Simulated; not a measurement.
# VRh2Sn, PBEsol: a self-consistent calculation at fixed positions

Program: an electronic-structure code (development build), plane waves with its own PAW datasets. The cell matches entry 1522973 of the Crystallography Open Database, at 0.999 times its volume per atom.

## Input

Lengths are in Å, energies in eV and positions fractional. Keys for the starting density, mixing and convergence are left out.

```yaml
crystal:
  lattice:
    - [0.0, 3.094502, 3.094502]
    - [3.094502, 0.0, 3.094502]
    - [3.094502, 3.094502, 0.0]
  atoms:
    - { symbol: V, position: [0.5, 0.5, 0.5] }
    - { symbol: Rh, position: [0.25, 0.25, 0.25] }
    - { symbol: Rh, position: [0.75, 0.75, 0.75] }
    - { symbol: Sn, position: [0.0, 0.0, 0.0] }
kpoints:
  mp_grid: { grid: [5, 5, 5], shift: [0.0, 0.0, 0.0] }
magnetization:
  spin_polarized: false
scf:
  occupations: { method: fermi_dirac }
  lower_state_search: "off"
hamiltonian:
  pseudopotentials: { kind: paw }
  xc: pbesol
basis:
  ecutwfc: 420
```

## Result

- Free energy: -21513.7276 eV per cell, -5378.4319 eV per atom (its zero depends on the PAW datasets)
- Energy extrapolated to zero smearing: -21513.5987 eV per cell
- Valence electrons: 61
- k-points at the start of the run: 10
- Spin: not polarised

Electrons near each atom are the smooth valence density's integral over a sphere (radii in Å: V 1.40, Rh 1.40, Sn 1.40). The spheres may overlap, only waves up to 11 Å⁻¹ are summed, and the values aren't ionic charges.

| Atom | Electrons |
|---|---|
| V 1 | 12.25 |
| Rh 2 | 16.49 |
| Rh 3 | 16.49 |
| Sn 4 | 12.64 |

Long-wave Fourier components of the smooth valence density, as the integral over the cell of the density times exp(-iG·r), in electrons:

| h k l | d, Å | Re | Im |
|---|---|---|---|
| 0 1 1 | 3.095 | -5.16 | 0.00 |
| 1 0 1 | 3.095 | -5.16 | 0.00 |
| 1 1 0 | 3.095 | -5.16 | 0.00 |
| 0 1 -1 | 2.188 | 27.3 | 0.00 |
| 1 0 -1 | 2.188 | 27.3 | 0.00 |
| 1 1 2 | 2.188 | 27.3 | 0.00 |
| 1 2 1 | 2.188 | 27.3 | 0.00 |
| 1 -1 0 | 2.188 | 27.3 | 0.00 |
| 2 1 1 | 2.188 | 27.3 | 0.00 |
| 0 1 2 | 1.866 | -0.46 | 0.00 |
| 0 2 1 | 1.866 | -0.46 | 0.00 |
| 1 0 2 | 1.866 | -0.46 | 0.00 |
| 1 1 -1 | 1.866 | -0.46 | 0.00 |
| 1 2 0 | 1.866 | -0.46 | 0.00 |

This state isn't known to be the ground state.
